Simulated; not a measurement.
# TbTa3, r2SCAN: a self-consistent calculation at fixed positions

Program: an electronic-structure code (development build), plane waves with its own PAW datasets. The cell is a known structure type with other elements put in, at an estimated volume. It was generated, and needn't be a real material.

## Input

Lengths are in Å, energies in eV and positions fractional. Keys for the starting density, mixing and convergence are left out.

```yaml
crystal:
  lattice:
    - [4.248417, 0.0, 0.0]
    - [0.0, 4.248417, 0.0]
    - [0.0, 0.0, 4.248417]
  atoms:
    - { symbol: Tb, position: [0.0, 0.0, 0.0] }
    - { symbol: Ta, position: [0.0, 0.5, 0.5] }
    - { symbol: Ta, position: [0.5, 0.0, 0.5] }
    - { symbol: Ta, position: [0.5, 0.5, 0.0] }
kpoints:
  mp_grid: { grid: [4, 4, 4], shift: [0.0, 0.0, 0.0] }
magnetization:
  spin_polarized: false
scf:
  occupations: { method: fermi_dirac }
  lower_state_search: standard
hamiltonian:
  pseudopotentials: { kind: paw }
  xc: r2scan
basis:
  ecutwfc: 500
```

## Result

- Free energy: -39782.0429 eV per cell, -9945.5107 eV per atom (its zero depends on the PAW datasets)
- Energy extrapolated to zero smearing: -39781.9513 eV per cell
- Valence electrons: 58
- k-points at the start of the run: 36 (the crystal's symmetry wasn't imposed)
- Spin: not polarised

Electrons near each atom are the smooth valence density's integral over a sphere (radii in Å: Tb 1.40, Ta 1.40). The spheres may overlap, only waves up to 11 Å⁻¹ are summed, and the values aren't ionic charges.

| Atom | Electrons |
|---|---|
| Tb 1 | 17.29 |
| Ta 2 | 11.27 |
| Ta 3 | 11.27 |
| Ta 4 | 11.27 |

Long-wave Fourier components of the smooth valence density, as its integral over the cell times exp(-iG·r), in electrons:

| h k l | d, Å | Re | Im |
|---|---|---|---|
| 0 0 1 | 4.248 | 5.41 | 0.00 |
| 0 1 0 | 4.248 | 5.41 | 0.00 |
| 1 0 0 | 4.248 | 5.41 | 0.00 |
| 0 1 1 | 3.004 | 5.07 | 0.00 |
| 0 1 -1 | 3.004 | 5.04 | 0.00 |
| 1 0 1 | 3.004 | 5.07 | 0.00 |
| 1 0 -1 | 3.004 | 5.04 | 0.00 |
| 1 1 0 | 3.004 | 5.07 | 0.00 |
| 1 -1 0 | 3.004 | 5.04 | 0.00 |
| 1 1 1 | 2.453 | 24.5 | 0.00 |
| 1 1 -1 | 2.453 | 24.5 | 0.00 |
| 1 -1 1 | 2.453 | 24.5 | 0.00 |
| 1 -1 -1 | 2.453 | 24.5 | 0.00 |
| 0 0 2 | 2.124 | 19.8 | 0.00 |

This state isn't known to be the ground state.
